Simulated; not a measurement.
# HfO6Fe6, r2SCAN: a self-consistent calculation at fixed positions

Program: an electronic-structure code (development build), plane waves with its own PAW datasets. The cell is a known structure type with other elements put in, at an estimated volume. It was generated, and needn't be a real material.

## Input

Lengths are in Å, energies in eV and positions fractional. Keys for the starting density, mixing and convergence are left out.

```yaml
crystal:
  lattice:
    - [4.426464, 0.0, 0.0]
    - [-2.213232, 3.833433, 0.0]
    - [0.0, 0.0, 7.060233]
  atoms:
    - { symbol: Hf, position: [0.0, 0.0, 0.0] }
    - { symbol: O, position: [0.3333, 0.6667, 0.5] }
    - { symbol: O, position: [0.6666, 0.3333, 0.5] }
    - { symbol: O, position: [0.3333, 0.6667, 0.0] }
    - { symbol: O, position: [0.6666, 0.3333, 0.0] }
    - { symbol: O, position: [0.0, 0.0, 0.341] }
    - { symbol: O, position: [0.0, 0.0, 0.659] }
    - { symbol: Fe, position: [0.5, 0.0, 0.248] }
    - { symbol: Fe, position: [0.5, 0.5, 0.248] }
    - { symbol: Fe, position: [0.0, 0.5, 0.248] }
    - { symbol: Fe, position: [0.0, 0.5, 0.752] }
    - { symbol: Fe, position: [0.5, 0.5, 0.752] }
    - { symbol: Fe, position: [0.5, 0.0, 0.752] }
kpoints:
  mp_grid: { grid: [5, 5, 3], shift: [0.0, 0.0, 0.5] }
magnetization:
  spin_polarized: false
scf:
  occupations: { method: fermi_dirac }
  lower_state_search: "off"
hamiltonian:
  pseudopotentials: { kind: paw }
  xc: r2scan
basis:
  ecutwfc: 500
```

## Result

- Free energy: -46040.6492 eV per cell, -3541.5884 eV per atom (its zero depends on the PAW datasets)
- Energy extrapolated to zero smearing: -46040.3350 eV per cell
- Valence electrons: 158
- k-points at the start of the run: 18
- Spin: not polarised

Electrons near each atom are the smooth valence density's integral over a sphere (radii in Å: Hf 1.40, O 0.95, Fe 1.40). The spheres may overlap, only waves up to 11 Å⁻¹ are summed, and the values aren't ionic charges.

| Atom | Electrons |
|---|---|
| Hf 1 | 23.96 |
| O 2 | 5.58 |
| O 3 | 5.58 |
| O 4 | 5.71 |
| O 5 | 5.71 |
| O 6 | 5.49 |
| O 7 | 5.49 |
| Fe 8 | 16.43 |
| Fe 9 | 16.42 |
| Fe 10 | 16.42 |
| Fe 11 | 16.42 |
| Fe 12 | 16.42 |
| Fe 13 | 16.43 |

Long-wave Fourier components of the smooth valence density, as its integral over the cell times exp(-iG·r), in electrons:

| h k l | d, Å | Re | Im |
|---|---|---|---|
| 0 0 1 | 7.060 | 18.6 | 0.00 |
| 0 1 0 | 3.833 | -5.75 | 0.00 |
| 1 0 0 | 3.833 | -5.76 | 0.00 |
| 1 -1 0 | 3.833 | -5.76 | 0.00 |
| 0 0 2 | 3.530 | -40.2 | 0.00 |
| 0 1 1 | 3.369 | 13.2 | 0.00 |
| 0 1 -1 | 3.369 | 13.2 | 0.00 |
| 1 0 1 | 3.369 | 13.2 | 0.00 |
| 1 0 -1 | 3.369 | 13.2 | 0.00 |
| 1 -1 1 | 3.369 | 13.2 | 0.00 |
| 1 -1 -1 | 3.369 | 13.2 | 0.00 |
| 0 1 2 | 2.597 | 25.4 | 0.00 |
| 0 1 -2 | 2.597 | 25.4 | 0.00 |
| 1 0 2 | 2.597 | 25.4 | 0.00 |

This state isn't known to be the ground state.
